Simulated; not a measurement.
# IrC3O3, a composed functional: a self-consistent calculation at fixed positions

Program: an electronic-structure code (development build), plane waves with its own PAW datasets. The system is an isolated atom, molecule or cluster in a periodic box.

## Input

Lengths are in Å, energies in eV and positions fractional. Keys for the starting density, mixing and convergence are left out.

```yaml
crystal:
  lattice:
    - [13.86849, 0.0, 0.0]
    - [0.0, 14.389536, 0.0]
    - [0.0, 0.0, 15.968282]
  atoms:
    - { symbol: Ir, position: [0.453417128, 0.516543324, 0.47880402], spin: 1 }
    - { symbol: C, position: [0.575570801, 0.417115195, 0.453009965] }
    - { symbol: O, position: [0.627910856, 0.358615782, 0.441289856] }
    - { symbol: C, position: [0.403087413, 0.600804455, 0.372709835] }
    - { symbol: O, position: [0.372089144, 0.641384218, 0.323160281] }
    - { symbol: C, position: [0.40797896, 0.543486266, 0.604432455] }
    - { symbol: O, position: [0.38502443, 0.549604589, 0.676839719] }
kpoints:
  mp_grid: { grid: [1, 1, 1], shift: [0, 0, 0] }
magnetization:
  spin_polarized: true
scf:
  occupations: { method: fermi_dirac }
hamiltonian:
  pseudopotentials: { kind: paw }
  xc: { exchange: pbe, correlation: pbe, exx: { coeff: 0.324 } }
basis:
  ecutwfc: 420
```

## Result

- Free energy: -14381.0315 eV per cell, -2054.4331 eV per atom (its zero depends on the PAW datasets)
- Energy extrapolated to zero smearing: -14381.0315 eV per cell
- Valence electrons: 47
- k-points at the start of the run: 1
- Spin: collinear
- Total spin moment of the cell: about 1.0 μB

Electrons near each atom are the smooth valence density's integral over a sphere (radii in Å: Ir 1.40, C 1.06, O 0.95). The spheres may overlap, only waves up to 11 Å⁻¹ are summed, and the values aren't ionic charges. The spin moments are the program's own, from other spheres that don't overlap.

| Atom | Electrons | Spin moment, μB |
|---|---|---|
| Ir 1 | 15.71 | 0.66 |
| C 2 | 4.81 | 0.00 |
| O 3 | 6.04 | 0.00 |
| C 4 | 5.15 | 0.00 |
| O 5 | 6.15 | 0.00 |
| C 6 | 4.46 | -0.01 |
| O 7 | 5.90 | -0.01 |

Long-wave Fourier components of the smooth valence density, as its integral over the cell times exp(-iG·r), in electrons:

| h k l | d, Å | Re | Im |
|---|---|---|---|
| 0 0 1 | 15.968 | -36.8 | -5.80 |
| 0 1 0 | 14.389 | -39.8 | 4.94 |
| 1 0 0 | 13.868 | -38.3 | -11.3 |
| 0 1 1 | 10.690 | 33.1 | 1.82 |
| 0 1 -1 | 10.690 | 30.2 | -3.41 |
| 1 0 1 | 10.471 | 31.6 | 10.2 |
| 1 0 -1 | 10.471 | 29.9 | 1.35 |
| 1 1 0 | 9.986 | 43.9 | 6.61 |
| 1 -1 0 | 9.986 | 22.1 | 14.5 |
| 1 1 1 | 8.466 | -37.1 | -11.2 |
| 1 1 -1 | 8.466 | -31.8 | 0.84 |
| 1 -1 1 | 8.466 | -20.1 | -5.42 |
| 1 -1 -1 | 8.466 | -18.6 | -8.78 |
| 0 0 2 | 7.984 | 16.1 | 10.0 |

This state isn't known to be the ground state.
